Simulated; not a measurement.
# I6Ca2, PBE: a self-consistent calculation at fixed positions

Program: an electronic-structure code (development build), plane waves with its own PAW datasets. The cell is a known structure type with other elements put in, then strained and with its atoms displaced. It was generated, and needn't be a real material.

## Input

Lengths are in Å, energies in eV and positions fractional. Keys for the starting density, mixing and convergence are left out.

```yaml
crystal:
  lattice:
    - [8.048886, -0.099677, 0.050954]
    - [-4.110766, 6.981226, -0.04769]
    - [0.029087, -0.014642, 4.651242]
  atoms:
    - { symbol: I, position: [0.404623, 0.321189, 0.269174] }
    - { symbol: I, position: [0.096561, 0.387323, 0.735396] }
    - { symbol: I, position: [0.705981, 0.079885, 0.243162] }
    - { symbol: I, position: [0.610703, 0.698521, 0.778185] }
    - { symbol: I, position: [0.91455, 0.604756, 0.253106] }
    - { symbol: I, position: [0.293228, 0.907089, 0.761111] }
    - { symbol: Ca, position: [0.35169, 0.673473, 0.236128] }
    - { symbol: Ca, position: [0.667838, 0.342433, 0.751368] }
kpoints:
  mp_grid: { grid: [3, 3, 4], shift: [0.5, 0.5, 0.0] }
magnetization:
  spin_polarized: false
scf:
  occupations: { method: fermi_dirac, width: 0.0705 }
  lower_state_search: "off"
hamiltonian:
  pseudopotentials: { kind: paw }
  xc: pbe
basis:
  ecutwfc: 420
```

## Result

- Free energy: -48717.9767 eV per cell, -6089.7471 eV per atom (its zero depends on the PAW datasets)
- Energy extrapolated to zero smearing: -48717.9052 eV per cell
- Valence electrons: 122
- k-points at the start of the run: 19
- Spin: not polarised

Electrons near each atom are the smooth valence density's integral over a sphere (radii in Å: I 1.40, Ca 1.40). The spheres may overlap, only waves up to 11 Å⁻¹ are summed, and the values aren't ionic charges.

| Atom | Electrons |
|---|---|
| I 1 | 15.13 |
| I 2 | 15.11 |
| I 3 | 15.10 |
| I 4 | 15.14 |
| I 5 | 15.12 |
| I 6 | 15.10 |
| Ca 7 | 8.52 |
| Ca 8 | 8.47 |

Long-wave Fourier components of the smooth valence density, as its integral over the cell times exp(-iG·r), in electrons:

| h k l | d, Å | Re | Im |
|---|---|---|---|
| 1 -1 0 | 7.035 | -13.2 | 1.88 |
| 0 1 0 | 6.930 | -17.6 | 1.63 |
| 1 0 0 | 6.885 | -16.2 | 0.81 |
| 0 0 1 | 4.651 | 1.49 | -0.17 |
| 1 -2 0 | 4.050 | -15.7 | 3.51 |
| 2 -1 0 | 4.023 | -16.3 | -0.32 |
| 1 1 0 | 3.964 | -10.8 | -0.33 |
| 1 -1 1 | 3.905 | -7.19 | 1.69 |
| 0 1 -1 | 3.873 | 9.83 | 3.90 |
| 1 0 1 | 3.868 | 8.59 | 2.99 |
| 1 -1 -1 | 3.855 | 6.42 | 0.93 |
| 0 1 1 | 3.851 | -6.13 | 5.33 |
| 1 0 -1 | 3.840 | -13.2 | 0.92 |
| 2 -2 0 | 3.517 | -13.6 | 2.53 |

This state isn't known to be the ground state.
